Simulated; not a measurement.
# Y2Ir2O6Cd, a composed functional: a self-consistent calculation at fixed positions

Program: an electronic-structure code (development build), plane waves with its own PAW datasets. The cell is a stack of two films. It was generated, and needn't be a real material.

## Input

Lengths are in Å, energies in eV and positions fractional. Keys for the starting density, mixing and convergence are left out.

```yaml
crystal:
  lattice:
    - [3.503625, 0.006208, -0.009971]
    - [0.911349, -3.283875, -0.014599]
    - [-0.038705, 0.050045, 13.684495]
  atoms:
    - { symbol: "Y", position: [0.675523, 0.876172, 0.523381] }
    - { symbol: "Y", position: [0.656025, 0.835011, 0.130867] }
    - { symbol: Ir, position: [0.90854, 0.209143, 0.728073] }
    - { symbol: Ir, position: [0.310348, 0.568927, 0.320956] }
    - { symbol: O, position: [0.653485, 0.825508, 0.72812] }
    - { symbol: O, position: [0.647746, 0.830837, 0.333943] }
    - { symbol: O, position: [0.958071, 0.223307, 0.58793] }
    - { symbol: O, position: [0.26502, 0.559339, 0.198347] }
    - { symbol: O, position: [0.986497, 0.196884, 0.056364] }
    - { symbol: O, position: [0.275483, 0.485022, 0.475163] }
    - { symbol: Cd, position: [0.919205, 0.930982, 0.897355] }
kpoints:
  mp_grid: { grid: [5, 6, 2], shift: [0.5, 0.5, 0.5] }
magnetization:
  spin_polarized: false
scf:
  occupations: { method: fermi_dirac }
  lower_state_search: "off"
hamiltonian:
  pseudopotentials: { kind: paw }
  xc: { exchange: rpw86, correlation: none }
basis:
  ecutwfc: 420
```

## Result

- Free energy: -43056.1891 eV per cell, -3914.1990 eV per atom (its zero depends on the PAW datasets)
- Energy extrapolated to zero smearing: -43056.0842 eV per cell
- Valence electrons: 112
- k-points at the start of the run: 30
- Spin: not polarised

Electrons near each atom are the smooth valence density's integral over a sphere (radii in Å: Y 1.40, Ir 1.40, O 0.95, Cd 1.40). The spheres may overlap, only waves up to 11 Å⁻¹ are summed, and the values aren't ionic charges.

| Atom | Electrons |
|---|---|
| Y 1 | 9.29 |
| Y 2 | 9.07 |
| Ir 3 | 16.50 |
| Ir 4 | 17.36 |
| O 5 | 5.80 |
| O 6 | 5.92 |
| O 7 | 5.89 |
| O 8 | 6.08 |
| O 9 | 5.66 |
| O 10 | 5.77 |
| Cd 11 | 18.78 |

Long-wave Fourier components of the smooth valence density, as its integral over the cell times exp(-iG·r), in electrons:

| h k l | d, Å | Re | Im |
|---|---|---|---|
| 0 0 1 | 13.684 | -4.25 | 2.37 |
| 0 0 2 | 6.842 | -11.2 | 6.33 |
| 0 0 3 | 4.561 | 0.52 | 1.15 |
| 0 0 4 | 3.421 | -1.54 | -2.82 |
| 1 0 0 | 3.378 | 14.5 | 12.7 |
| 0 1 0 | 3.285 | 10.7 | 9.20 |
| 1 0 -1 | 3.282 | 36.2 | -15.6 |
| 1 0 1 | 3.277 | -8.45 | 30.1 |
| 0 1 -1 | 3.200 | -0.92 | -20.5 |
| 0 1 1 | 3.189 | 29.7 | 23.7 |
| 1 0 -2 | 3.033 | -1.47 | 0.14 |
| 1 0 2 | 3.025 | 10.4 | 2.99 |
| 0 1 -2 | 2.970 | 20.7 | -2.65 |
| 0 1 2 | 2.953 | -6.19 | -0.11 |

This state isn't known to be the ground state.
